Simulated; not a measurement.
# Sn4Gd4Au4, r2SCAN: a self-consistent calculation at fixed positions

Program: an electronic-structure code (development build), plane waves with its own PAW datasets. The cell is a slab in vacuum. It was generated, and needn't be a real material.

## Input

Lengths are in Å, energies in eV and positions fractional. Keys for the starting density, mixing and convergence are left out.

```yaml
crystal:
  lattice:
    - [9.106654, 0.0, 0.0]
    - [-0.051267, -8.224318, 0.0]
    - [0.0, 0.0, 20.60306345]
  atoms:
    - { symbol: Sn, position: [0.143493, 0.400646, 0.51068199] }
    - { symbol: Sn, position: [0.941125, 0.901987, 0.58743999] }
    - { symbol: Sn, position: [0.787709, 0.086302, 0.41479784] }
    - { symbol: Sn, position: [0.57225, 0.587384, 0.49036503] }
    - { symbol: Gd, position: [0.930617, 0.701046, 0.45355927] }
    - { symbol: Gd, position: [0.431507, 0.197868, 0.45286126] }
    - { symbol: Gd, position: [0.294598, 0.800282, 0.54682549] }
    - { symbol: Gd, position: [0.792455, 0.293238, 0.55154057] }
    - { symbol: Au, position: [0.074501, 0.091014, 0.49041555] }
    - { symbol: Au, position: [0.285102, 0.59108, 0.41256001] }
    - { symbol: Au, position: [0.437435, 0.407607, 0.58657331] }
    - { symbol: Au, position: [0.647217, 0.910334, 0.51194355] }
kpoints:
  mp_grid: { grid: [2, 3, 1], shift: [0.0, 0.0, 0.0] }
magnetization:
  spin_polarized: false
scf:
  occupations: { method: fermi_dirac, width: 0.0279 }
hamiltonian:
  pseudopotentials: { kind: paw }
  xc: r2scan
efield:
  axis: 3
  dipole_correction: true
basis:
  ecutwfc: 500
```

## Result

- Free energy: -114160.9971 eV per cell, -9513.4164 eV per atom (its zero depends on the PAW datasets)
- Energy extrapolated to zero smearing: -114160.9818 eV per cell
- Valence electrons: 204
- k-points at the start of the run: 4
- Spin: not polarised

Electrons near each atom are the smooth valence density's integral over a sphere (radii in Å: Sn 1.40, Gd 1.40, Au 1.40). The spheres may overlap, only waves up to 11 Å⁻¹ are summed, and the values aren't ionic charges.

| Atom | Electrons |
|---|---|
| Sn 1 | 12.24 |
| Sn 2 | 12.15 |
| Sn 3 | 12.15 |
| Sn 4 | 12.23 |
| Gd 5 | 15.75 |
| Gd 6 | 15.75 |
| Gd 7 | 15.75 |
| Gd 8 | 15.75 |
| Au 9 | 17.85 |
| Au 10 | 17.75 |
| Au 11 | 17.77 |
| Au 12 | 17.83 |

Long-wave Fourier components of the smooth valence density, as its integral over the cell times exp(-iG·r), in electrons:

| h k l | d, Å | Re | Im |
|---|---|---|---|
| 0 0 1 | 20.603 | -189 | 0.95 |
| 0 0 2 | 10.302 | 147 | -1.62 |
| 1 0 0 | 9.107 | -3.87 | -5.05 |
| 1 0 1 | 8.329 | 0.54 | 1.95 |
| 1 0 -1 | 8.329 | 5.74 | 6.27 |
| 0 1 0 | 8.224 | 1.32 | -0.35 |
| 0 1 1 | 7.638 | 0.45 | 0.51 |
| 0 1 -1 | 7.638 | -5.41 | 0.22 |
| 0 0 3 | 6.868 | -93.7 | 1.84 |
| 1 0 2 | 6.823 | 3.22 | 2.22 |
| 1 0 -2 | 6.823 | -5.54 | -5.46 |
| 0 1 2 | 6.427 | 0.82 | -0.56 |
| 0 1 -2 | 6.427 | 10.3 | -0.19 |
| 1 -1 0 | 6.123 | 18.9 | 22.3 |

This state isn't known to be the ground state.
